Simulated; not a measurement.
# Bi2O4BrSiTe, a composed functional: a self-consistent calculation at fixed positions

Program: an electronic-structure code (development build), plane waves with its own PAW datasets. The cell is a crystal's, with a point defect. It was generated, and needn't be a real material.

## Input

Lengths are in Å, energies in eV and positions fractional. Keys for the starting density, mixing and convergence are left out.

```yaml
crystal:
  lattice:
    - [3.954737, -0.011197, 0.038544]
    - [-0.011197, 3.986965, -0.021606]
    - [0.088723, -0.049733, 9.300486]
  atoms:
    - { symbol: Bi, position: [0.522365, 0.558926, 0.711228] }
    - { symbol: Bi, position: [0.437416, 0.439551, 0.288743] }
    - { symbol: O, position: [0.454002, 0.009977, 0.817275] }
    - { symbol: O, position: [0.012999, 0.520348, 0.836839] }
    - { symbol: O, position: [0.532152, 0.991455, 0.176661] }
    - { symbol: O, position: [0.991765, 0.532655, 0.167719] }
    - { symbol: Br, position: [0.98956, 0.997497, 0.508896] }
    - { symbol: Si, position: [0.001221, 0.003123, 0.97843] }
    - { symbol: Te, position: [0.491807, 0.33727, 0.013901] }
kpoints:
  mp_grid: { grid: [5, 5, 2], shift: [0.0, 0.5, 0.5] }
magnetization:
  spin_polarized: false
scf:
  occupations: { method: fermi_dirac, width: 0.0527 }
  lower_state_search: "off"
hamiltonian:
  pseudopotentials: { kind: paw }
  xc: { exchange: { pbe: 0.28, rpw86: 0.72 }, correlation: pbesol }
total_charge: -1
basis:
  ecutwfc: 420
```

## Result

- Free energy: -37708.8714 eV per cell, -4189.8746 eV per atom (its zero depends on the PAW datasets)
- Energy extrapolated to zero smearing: -37708.8598 eV per cell
- Valence electrons: 82
- k-points at the start of the run: 25
- Spin: not polarised

Electrons near each atom are the smooth valence density's integral over a sphere (radii in Å: Bi 1.40, O 0.95, Br 1.40, Si 1.40, Te 1.40). The spheres may overlap, only waves up to 11 Å⁻¹ are summed, and the values aren't ionic charges.

| Atom | Electrons |
|---|---|
| Bi 1 | 12.93 |
| Bi 2 | 13.05 |
| O 3 | 5.76 |
| O 4 | 5.64 |
| O 5 | 5.76 |
| O 6 | 5.65 |
| Br 7 | 6.17 |
| Si 8 | 3.41 |
| Te 9 | 14.68 |

Long-wave Fourier components of the smooth valence density, as its integral over the cell times exp(-iG·r), in electrons:

| h k l | d, Å | Re | Im |
|---|---|---|---|
| 0 0 1 | 9.299 | 16.2 | -0.50 |
| 0 0 2 | 4.649 | -12.2 | -2.26 |
| 0 1 0 | 3.987 | -18.3 | -8.20 |
| 1 0 0 | 3.954 | -24.1 | -3.30 |
| 0 1 -1 | 3.678 | 2.17 | -9.58 |
| 1 0 1 | 3.664 | -9.85 | 0.18 |
| 0 1 1 | 3.650 | -10.9 | -7.50 |
| 1 0 -1 | 3.614 | -5.71 | -1.13 |
| 0 0 3 | 3.100 | 0.22 | -1.65 |
| 0 1 -2 | 3.043 | 8.76 | -9.08 |
| 1 0 2 | 3.041 | 13.3 | 3.95 |
| 0 1 2 | 3.011 | 12.6 | -8.18 |
| 1 0 -2 | 2.984 | 4.98 | -0.44 |
| 1 -1 0 | 2.815 | 6.25 | -7.06 |

This state isn't known to be the ground state.
